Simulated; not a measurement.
# La2Fe2As2O2, r2SCAN +U: a self-consistent calculation at fixed positions

Program: an electronic-structure code (development build), plane waves with its own PAW datasets. The cell matches entry 4107570 of the Crystallography Open Database, at 1.018 times its volume per atom.

## Input

Lengths are in Å, energies in eV and positions fractional. Keys for the starting density, mixing and convergence are left out.

```yaml
crystal:
  lattice:
    - [4.059713, 0.0, 0.0]
    - [0.0, 4.059713, 0.0]
    - [0.0, 0.0, 8.793716]
  atoms:
    - { symbol: La, position: [0.25, 0.25, 0.14154] }
    - { symbol: La, position: [0.75, 0.75, 0.85846] }
    - { symbol: Fe, position: [0.75, 0.25, 0.5] }
    - { symbol: Fe, position: [0.25, 0.75, 0.5] }
    - { symbol: As, position: [0.25, 0.25, 0.6512] }
    - { symbol: As, position: [0.75, 0.75, 0.3488] }
    - { symbol: O, position: [0.75, 0.25, 0.0] }
    - { symbol: O, position: [0.25, 0.75, 0.0] }
kpoints:
  mp_grid: { grid: [5, 5, 2], shift: [0.5, 0.5, 0.5] }
magnetization:
  spin_polarized: false
scf:
  occupations: { method: gaussian, width: 0.0115 }
  lower_state_search: "off"
hamiltonian:
  pseudopotentials: { kind: paw }
  xc: r2scan
  hubbard:
    projectors: all-electron-ortho-atomic
    sites:
      - { species: La, l: d, u_eff: 3.01 }
      - { species: O, l: p, u_eff: 5.75 }
basis:
  ecutwfc: 500
```

## Result

- Free energy: -32367.7230 eV per cell, -4045.9654 eV per atom (its zero depends on the PAW datasets)
- Energy extrapolated to zero smearing: -32367.7225 eV per cell
- Valence electrons: 96
- k-points at the start of the run: 6
- Spin: not polarised

Electrons near each atom are the smooth valence density's integral over a sphere (radii in Å: La 1.40, Fe 1.40, As 1.40, O 0.95). The spheres may overlap, only waves up to 11 Å⁻¹ are summed, and the values aren't ionic charges.

| Atom | Electrons |
|---|---|
| La 1 | 8.15 |
| La 2 | 8.15 |
| Fe 3 | 15.75 |
| Fe 4 | 15.75 |
| As 5 | 14.33 |
| As 6 | 14.33 |
| O 7 | 5.87 |
| O 8 | 5.87 |

Eigenvalues of the Hubbard occupation matrices (for one spin):

- La 1 5d: 0.10 0.11 0.15 0.17 0.17
- La 2 5d: 0.10 0.11 0.15 0.17 0.17
- O 7 2p: 0.84 0.84 0.85
- O 8 2p: 0.84 0.84 0.85

Long-wave Fourier components of the smooth valence density, as its integral over the cell times exp(-iG·r), in electrons:

| h k l | d, Å | Re | Im |
|---|---|---|---|
| 0 0 1 | 8.794 | -23.4 | 0.00 |
| 0 0 2 | 4.397 | 27.5 | 0.00 |
| 0 1 1 | 3.686 | 10.2 | 0.00 |
| 0 1 -1 | 3.686 | -10.2 | 0.00 |
| 1 0 1 | 3.686 | 10.2 | 0.00 |
| 1 0 -1 | 3.686 | -10.2 | 0.00 |
| 0 1 2 | 2.983 | -26.7 | 0.00 |
| 0 1 -2 | 2.983 | 26.7 | 0.00 |
| 1 0 2 | 2.983 | -26.7 | 0.00 |
| 1 0 -2 | 2.983 | 26.7 | 0.00 |
| 0 0 3 | 2.931 | -1.11 | 0.00 |
| 1 1 0 | 2.871 | 4.43 | 0.00 |
| 1 -1 0 | 2.871 | -4.43 | 0.00 |
| 1 1 1 | 2.729 | -6.15 | 0.00 |

This state isn't known to be the ground state.
